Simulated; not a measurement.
# Zr2S2Si2, BLYP: a self-consistent calculation at fixed positions

Program: an electronic-structure code (development build), plane waves with its own PAW datasets. The cell is a known structure type with other elements put in, then strained and with its atoms displaced. It was generated, and needn't be a real material.

## Input

Lengths are in Å, energies in eV and positions fractional. Keys for the starting density, mixing and convergence are left out.

```yaml
crystal:
  lattice:
    - [3.930499, 0.000991, -0.001087]
    - [0.000991, 3.929216, -0.000763]
    - [-0.002448, -0.00172, 8.848913]
  atoms:
    - { symbol: Zr, position: [0.994435, 0.507895, 0.275448] }
    - { symbol: Zr, position: [0.48387, 0.999979, 0.73578] }
    - { symbol: S, position: [0.003387, 0.501429, 0.609987] }
    - { symbol: S, position: [0.504543, 7.1e-05, 0.377272] }
    - { symbol: Si, position: [0.028272, 0.986863, 0.009103] }
    - { symbol: Si, position: [0.503952, 0.528316, 0.993175] }
kpoints:
  mp_grid: { grid: [5, 5, 2], shift: [0.5, 0.5, 0.5] }
magnetization:
  spin_polarized: false
scf:
  occupations: { method: cold, width: 0.0555 }
  lower_state_search: "off"
hamiltonian:
  pseudopotentials: { kind: paw }
  xc: blyp
basis:
  ecutwfc: 420
```

## Result

- Free energy: -11489.8061 eV per cell, -1914.9677 eV per atom (its zero depends on the PAW datasets)
- Energy extrapolated to zero smearing: -11489.8065 eV per cell
- Valence electrons: 44
- k-points at the start of the run: 25
- Spin: not polarised

Electrons near each atom are the smooth valence density's integral over a sphere (radii in Å: Zr 1.40, S 1.32, Si 1.40). The spheres may overlap, only waves up to 11 Å⁻¹ are summed, and the values aren't ionic charges.

| Atom | Electrons |
|---|---|
| Zr 1 | 9.69 |
| Zr 2 | 9.68 |
| S 3 | 5.23 |
| S 4 | 5.25 |
| Si 5 | 3.12 |
| Si 6 | 3.13 |

Long-wave Fourier components of the smooth valence density, as its integral over the cell times exp(-iG·r), in electrons:

| h k l | d, Å | Re | Im |
|---|---|---|---|
| 0 0 1 | 8.849 | -3.89 | -0.28 |
| 0 0 2 | 4.425 | -10.5 | 1.13 |
| 1 0 0 | 3.930 | 0.01 | -0.78 |
| 0 1 0 | 3.929 | 0.04 | 0.93 |
| 1 0 -1 | 3.593 | -1.78 | 9.18 |
| 0 1 -1 | 3.592 | 0.38 | -8.74 |
| 1 0 1 | 3.591 | 0.36 | -9.67 |
| 0 1 1 | 3.591 | 1.01 | 9.47 |
| 0 0 3 | 2.950 | 8.77 | -0.09 |
| 1 0 -2 | 2.939 | 0.86 | 2.82 |
| 0 1 -2 | 2.938 | -0.52 | -2.18 |
| 1 0 2 | 2.938 | 0.24 | -2.39 |
| 0 1 2 | 2.937 | -0.68 | 2.19 |
| 1 1 0 | 2.780 | -13.5 | -0.60 |

This state isn't known to be the ground state.
